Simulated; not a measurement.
# DyRh, PBE: a self-consistent calculation at fixed positions

Program: an electronic-structure code (development build), plane waves with its own PAW datasets. The cell matches entry 1524191 of the Crystallography Open Database, at 1.026 times its volume per atom.

## Input

Lengths are in Å, energies in eV and positions fractional. Keys for the starting density, mixing and convergence are left out.

```yaml
crystal:
  lattice:
    - [3.42314038, 0.0, 0.0]
    - [0.0, 3.42314038, 0.0]
    - [0.0, 0.0, 3.42314038]
  atoms:
    - { symbol: Dy, position: [0.0, 0.0, 0.0] }
    - { symbol: Rh, position: [0.5, 0.5, 0.5] }
kpoints:
  mp_grid: { grid: [5, 5, 5], shift: [0.0, 0.0, 0.0] }
magnetization:
  spin_polarized: true
scf:
  occupations: { method: fermi_dirac }
hamiltonian:
  pseudopotentials: { kind: paw }
  xc: pbe
basis:
  ecutwfc: 420
```

## Result

- Free energy: -17009.8320 eV per cell, -8504.9160 eV per atom (its zero depends on the PAW datasets)
- Energy extrapolated to zero smearing: -17009.7491 eV per cell
- Valence electrons: 37
- k-points at the start of the run: 63 (the crystal's symmetry wasn't imposed)
- Spin: collinear
- Total spin moment of the cell: about 4.9 μB

Electrons near each atom are the smooth valence density's integral over a sphere (radii in Å: Dy 1.40, Rh 1.40). The spheres may overlap, only waves up to 11 Å⁻¹ are summed, and the values aren't ionic charges. The spin moments are the program's own, from other spheres that don't overlap.

| Atom | Electrons | Spin moment, μB |
|---|---|---|
| Dy 1 | 17.91 | 4.79 |
| Rh 2 | 16.21 | 0.05 |

Long-wave Fourier components of the smooth valence density, as its integral over the cell times exp(-iG·r), in electrons:

| h k l | d, Å | Re | Im |
|---|---|---|---|
| 0 0 1 | 3.423 | 1.82 | 0.00 |
| 0 1 0 | 3.423 | 1.82 | 0.00 |
| 1 0 0 | 3.423 | 1.82 | 0.00 |
| 0 1 1 | 2.421 | 19.1 | 0.00 |
| 0 1 -1 | 2.421 | 19.1 | 0.00 |
| 1 0 1 | 2.421 | 19.1 | 0.00 |
| 1 0 -1 | 2.421 | 19.1 | 0.00 |
| 1 1 0 | 2.421 | 19.1 | 0.00 |
| 1 -1 0 | 2.421 | 19.1 | 0.00 |
| 1 1 1 | 1.976 | 1.98 | 0.00 |
| 1 1 -1 | 1.976 | 1.98 | 0.00 |
| 1 -1 1 | 1.976 | 1.98 | 0.00 |
| 1 -1 -1 | 1.976 | 1.98 | 0.00 |
| 0 0 2 | 1.712 | 11.9 | 0.00 |

This state isn't known to be the ground state. An open f shell has many self-consistent states, and a run often ends in a higher one.
